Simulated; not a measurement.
# Rb2Sb2Sn2, a composed functional: a self-consistent calculation at fixed positions

Program: an electronic-structure code (development build), plane waves with its own PAW datasets. The cell is a known structure type with other elements put in, then strained and with its atoms displaced. It was generated, and needn't be a real material.

## Input

Lengths are in Å, energies in eV and positions fractional. Keys for the starting density, mixing and convergence are left out.

```yaml
crystal:
  lattice:
    - [4.287288, 0.001673, 0.013617]
    - [-2.142195, 3.748806, -0.00222]
    - [0.042627, 0.016584, 13.642338]
  atoms:
    - { symbol: Rb, position: [0.300672, 0.626144, 0.995489] }
    - { symbol: Rb, position: [0.672447, 0.349977, 0.506594] }
    - { symbol: Sb, position: [0.312194, 0.659476, 0.677018] }
    - { symbol: Sb, position: [0.67062, 0.33676, 0.168053] }
    - { symbol: Sn, position: [0.960503, 0.972815, 0.267821] }
    - { symbol: Sn, position: [0.018204, 0.036023, 0.770241] }
kpoints:
  mp_grid: { grid: [5, 5, 2], shift: [0.0, 0.5, 0.0] }
magnetization:
  spin_polarized: false
scf:
  occupations: { method: fermi_dirac }
  lower_state_search: "off"
hamiltonian:
  pseudopotentials: { kind: paw }
  xc: { exchange: r2scan, correlation: pbesol }
basis:
  ecutwfc: 500
```

## Result

- Free energy: -31683.7362 eV per cell, -5280.6227 eV per atom (its zero depends on the PAW datasets)
- Energy extrapolated to zero smearing: -31683.7360 eV per cell
- Valence electrons: 76
- k-points at the start of the run: 26
- Spin: not polarised

Electrons near each atom are the smooth valence density's integral over a sphere (radii in Å: Rb 1.40, Sb 1.40, Sn 1.40). The spheres may overlap, only waves up to 11 Å⁻¹ are summed, and the values aren't ionic charges.

| Atom | Electrons |
|---|---|
| Rb 1 | 7.50 |
| Rb 2 | 7.50 |
| Sb 3 | 13.29 |
| Sb 4 | 13.25 |
| Sn 5 | 12.23 |
| Sn 6 | 12.28 |

Long-wave Fourier components of the smooth valence density, as its integral over the cell times exp(-iG·r), in electrons:

| h k l | d, Å | Re | Im |
|---|---|---|---|
| 0 0 1 | 13.642 | 0.94 | 0.94 |
| 0 0 2 | 6.821 | -24.2 | -16.3 |
| 0 0 3 | 4.547 | -0.63 | -0.49 |
| 0 1 0 | 3.750 | 1.07 | -1.15 |
| 1 0 0 | 3.723 | 5.82 | 0.43 |
| 1 -1 0 | 3.721 | 3.21 | 1.31 |
| 0 1 1 | 3.618 | -12.4 | -1.58 |
| 0 1 -1 | 3.613 | 11.1 | -0.25 |
| 1 0 1 | 3.598 | 19.9 | -0.22 |
| 1 -1 1 | 3.594 | -15.4 | 0.02 |
| 1 -1 -1 | 3.586 | 15.7 | 2.00 |
| 1 0 -1 | 3.586 | -19.3 | -1.88 |
| 0 0 4 | 3.410 | 17.9 | 9.33 |
| 0 1 2 | 3.289 | -18.0 | 12.0 |

This state isn't known to be the ground state.
